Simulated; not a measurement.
# RhC2H6, LC-ωPBE: a self-consistent calculation at fixed positions

Program: an electronic-structure code (development build), plane waves with its own PAW datasets. The system is an isolated atom, molecule or cluster in a periodic box.

## Input

Lengths are in Å, energies in eV and positions fractional. Keys for the starting density, mixing and convergence are left out.

```yaml
crystal:
  lattice:
    - [15.388664, 0.0, 0.0]
    - [0.0, 15.823987, 0.0]
    - [0.0, 0.0, 14.495555]
  atoms:
    - { symbol: Rh, position: [0.500805633, 0.51087552, 0.491519978] }
    - { symbol: C, position: [0.584496555, 0.594497175, 0.438099468] }
    - { symbol: H, position: [0.638711455, 0.568449787, 0.420973189] }
    - { symbol: H, position: [0.549083191, 0.625642724, 0.383548452] }
    - { symbol: H, position: [0.593658064, 0.648650639, 0.487745453] }
    - { symbol: C, position: [0.423700309, 0.413441741, 0.550243256] }
    - { symbol: H, position: [0.456057253, 0.351349361, 0.545294872] }
    - { symbol: H, position: [0.401652939, 0.433038832, 0.616451548] }
    - { symbol: H, position: [0.361288545, 0.414932774, 0.507987202] }
kpoints:
  mp_grid: { grid: [1, 1, 1], shift: [0, 0, 0] }
magnetization:
  spin_polarized: false
scf:
  occupations: { method: gaussian, width: 0.0617 }
hamiltonian:
  pseudopotentials: { kind: paw }
  xc: lc_wpbe
basis:
  ecutwfc: 420
```

## Result

- Free energy: -6992.6262 eV per cell, -776.9585 eV per atom (its zero depends on the PAW datasets)
- Valence electrons: 31
- k-points at the start of the run: 1
- Spin: not polarised

Electrons near each atom are the smooth valence density's integral over a sphere (radii in Å: Rh 1.40, C 1.06, H 0.66). The spheres may overlap, only waves up to 11 Å⁻¹ are summed, and the values aren't ionic charges.

| Atom | Electrons |
|---|---|
| Rh 1 | 16.12 |
| C 2 | 4.60 |
| H 3 | 1.05 |
| H 4 | 0.88 |
| H 5 | 0.83 |
| C 6 | 4.36 |
| H 7 | 0.85 |
| H 8 | 0.91 |
| H 9 | 0.81 |

Long-wave Fourier components of the smooth valence density, as its integral over the cell times exp(-iG·r), in electrons:

| h k l | d, Å | Re | Im |
|---|---|---|---|
| 0 1 0 | 15.824 | -27.7 | 1.47 |
| 1 0 0 | 15.389 | -28.3 | 0.28 |
| 0 0 1 | 14.496 | -29.2 | -1.34 |
| 1 1 0 | 11.032 | 21.6 | -1.42 |
| 1 -1 0 | 11.032 | 29.3 | 1.25 |
| 0 1 1 | 10.689 | 29.0 | -0.14 |
| 0 1 -1 | 10.689 | 23.4 | -2.44 |
| 1 0 1 | 10.552 | 29.1 | 0.99 |
| 1 0 -1 | 10.552 | 24.3 | -1.39 |
| 1 1 1 | 8.779 | -25.0 | 0.41 |
| 1 1 -1 | 8.779 | -16.3 | 2.04 |
| 1 -1 1 | 8.779 | -27.3 | -2.39 |
| 1 -1 -1 | 8.779 | -28.0 | 0.11 |
| 0 2 0 | 7.912 | 19.8 | -2.38 |

This state isn't known to be the ground state.
